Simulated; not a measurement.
# ScLi2, PBE: a self-consistent calculation at fixed positions

Program: an electronic-structure code (development build), plane waves with its own PAW datasets. The cell is a known structure type with other elements put in, at an estimated volume. It was generated, and needn't be a real material.

## Input

Lengths are in Å, energies in eV and positions fractional. Keys for the starting density, mixing and convergence are left out.

```yaml
crystal:
  lattice:
    - [1.771156, 3.067731, 0.0]
    - [-1.771156, 3.067731, 0.0]
    - [0.0, 0.0, 3.958392]
  atoms:
    - { symbol: Sc, position: [0.0, 0.0, 0.0] }
    - { symbol: Li, position: [0.3333, 0.3334, 0.5] }
    - { symbol: Li, position: [0.6666, 0.6667, 0.5] }
kpoints:
  mp_grid: { grid: [6, 6, 5], shift: [0.0, 0.0, 0.5] }
magnetization:
  spin_polarized: false
scf:
  occupations: { method: methfessel_paxton, width: 0.0235 }
  lower_state_search: "off"
hamiltonian:
  pseudopotentials: { kind: paw }
  xc: pbe
basis:
  ecutwfc: 420
```

## Result

- Free energy: -2542.9982 eV per cell, -847.6661 eV per atom (its zero depends on the PAW datasets)
- Energy extrapolated to zero smearing: -2542.9981 eV per cell
- Valence electrons: 17
- k-points at the start of the run: 39
- Spin: not polarised

Electrons near each atom are the smooth valence density's integral over a sphere (radii in Å: Sc 1.40, Li 1.40). The spheres may overlap, only waves up to 11 Å⁻¹ are summed, and the values aren't ionic charges.

| Atom | Electrons |
|---|---|
| Sc 1 | 9.47 |
| Li 2 | 3.17 |
| Li 3 | 3.17 |

Long-wave Fourier components of the smooth valence density, as its integral over the cell times exp(-iG·r), in electrons:

| h k l | d, Å | Re | Im |
|---|---|---|---|
| 0 0 1 | 3.958 | 3.31 | 0.00 |
| 0 1 0 | 3.068 | 4.53 | 0.00 |
| 1 0 0 | 3.068 | 4.53 | 0.00 |
| 1 1 0 | 3.068 | 4.53 | 0.00 |
| 0 1 1 | 2.425 | 6.68 | 0.00 |
| 0 1 -1 | 2.425 | 6.68 | 0.00 |
| 1 0 1 | 2.425 | 6.68 | 0.00 |
| 1 0 -1 | 2.425 | 6.68 | 0.00 |
| 1 1 1 | 2.425 | 6.68 | 0.00 |
| 1 1 -1 | 2.425 | 6.68 | 0.00 |
| 0 0 2 | 1.979 | 7.06 | 0.00 |
| 1 -1 0 | 1.771 | 6.24 | 0.00 |
| 1 2 0 | 1.771 | 6.24 | 0.00 |
| 2 1 0 | 1.771 | 6.24 | 0.00 |

This state isn't known to be the ground state.
